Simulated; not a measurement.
# NiOAs5Ge5, PBE +U: a self-consistent calculation at fixed positions

Program: an electronic-structure code (development build), plane waves with its own PAW datasets. The cell is a stack of two films. It was generated, and needn't be a real material.

## Input

Lengths are in Å, energies in eV and positions fractional. Keys for the starting density, mixing and convergence are left out.

```yaml
crystal:
  lattice:
    - [3.259571, -0.013482, -0.003465]
    - [1.641946, -2.84315, 0.093165]
    - [-0.023548, -0.714918, 22.89504]
  atoms:
    - { symbol: Ni, position: [0.816807, 0.948104, 0.058056], spin: 1.0 }
    - { symbol: O, position: [0.449383, 0.599762, 0.023589], spin: 0.6 }
    - { symbol: As, position: [0.0508, 0.764736, 0.222624], spin: 0.6 }
    - { symbol: As, position: [0.788078, 0.330759, 0.396794], spin: 0.6 }
    - { symbol: As, position: [0.493487, 0.905804, 0.575086], spin: 0.6 }
    - { symbol: As, position: [0.238196, 0.464295, 0.748864], spin: 0.6 }
    - { symbol: As, position: [0.912771, 0.076332, 0.926982], spin: 0.6 }
    - { symbol: Ge, position: [0.768025, 0.362801, 0.148408], spin: 0.6 }
    - { symbol: Ge, position: [0.495664, 0.908722, 0.324118], spin: 0.6 }
    - { symbol: Ge, position: [0.23174, 0.440805, 0.497039], spin: 0.6 }
    - { symbol: Ge, position: [0.922753, 0.074604, 0.673277], spin: 0.6 }
    - { symbol: Ge, position: [0.638118, 0.648897, 0.855337], spin: 0.6 }
kpoints:
  mp_grid: { grid: [6, 6, 1], shift: [0.5, 0.5, 0.5] }
magnetization:
  spin_polarized: true
scf:
  occupations: { method: gaussian, width: 0.2183 }
  lower_state_search: "off"
hamiltonian:
  pseudopotentials: { kind: paw }
  xc: pbe
  hubbard:
    projectors: all-electron-ortho-atomic
    sites: [{ species: Ni, l: d, u: 2.01, j: 0.63 }]
basis:
  ecutwfc: 420
```

## Result

- Free energy: -52154.8825 eV per cell, -4346.2402 eV per atom (its zero depends on the PAW datasets)
- Valence electrons: 169
- Spin: collinear
- Total spin moment of the cell: about 1.6 μB

Electrons near each atom are the smooth valence density's integral over a sphere (radii in Å: Ni 1.38, O 0.95, As 1.40, Ge 1.40). The spheres may overlap, only waves up to 11 Å⁻¹ are summed, and the values aren't ionic charges. The spin moments are the program's own, from other spheres that don't overlap.

| Atom | Electrons | Spin moment, μB |
|---|---|---|
| Ni 1 | 17.52 | 1.24 |
| O 2 | 5.54 | 0.27 |
| As 3 | 14.07 | 0.01 |
| As 4 | 14.13 | 0.00 |
| As 5 | 14.04 | 0.00 |
| As 6 | 14.02 | 0.00 |
| As 7 | 14.02 | 0.00 |
| Ge 8 | 13.00 | 0.00 |
| Ge 9 | 13.00 | 0.00 |
| Ge 10 | 12.92 | 0.00 |
| Ge 11 | 12.91 | 0.00 |
| Ge 12 | 13.00 | 0.00 |

Eigenvalues of the Hubbard occupation matrices (spin up; spin down):

- Ni 1 3d: 0.95 0.97 0.98 0.99 0.99; 0.36 0.41 0.91 0.95 0.97

Long-wave Fourier components of the smooth valence density, as its integral over the cell times exp(-iG·r), in electrons:

| h k l | d, Å | Re | Im |
|---|---|---|---|
| 0 0 1 | 22.858 | 3.56 | -3.24 |
| 0 0 2 | 11.429 | 2.33 | -4.38 |
| 0 0 3 | 7.619 | 0.67 | -4.24 |
| 0 0 4 | 5.715 | -5.70 | -1.96 |
| 0 0 5 | 4.572 | -8.45 | 3.17 |
| 0 0 6 | 3.810 | -5.51 | -32.3 |
| 0 0 7 | 3.265 | -10.5 | -13.7 |
| 0 0 8 | 2.857 | -8.24 | -5.00 |
| 1 1 0 | 2.836 | 16.7 | 5.45 |
| 0 1 1 | 2.833 | 11.5 | 6.57 |
| 0 1 0 | 2.832 | 8.22 | 4.56 |
| 1 1 1 | 2.824 | 21.0 | 4.85 |
| 1 0 0 | 2.815 | 7.03 | 23.2 |
| 1 0 -1 | 2.805 | 0.99 | 25.7 |

This state isn't known to be the ground state.
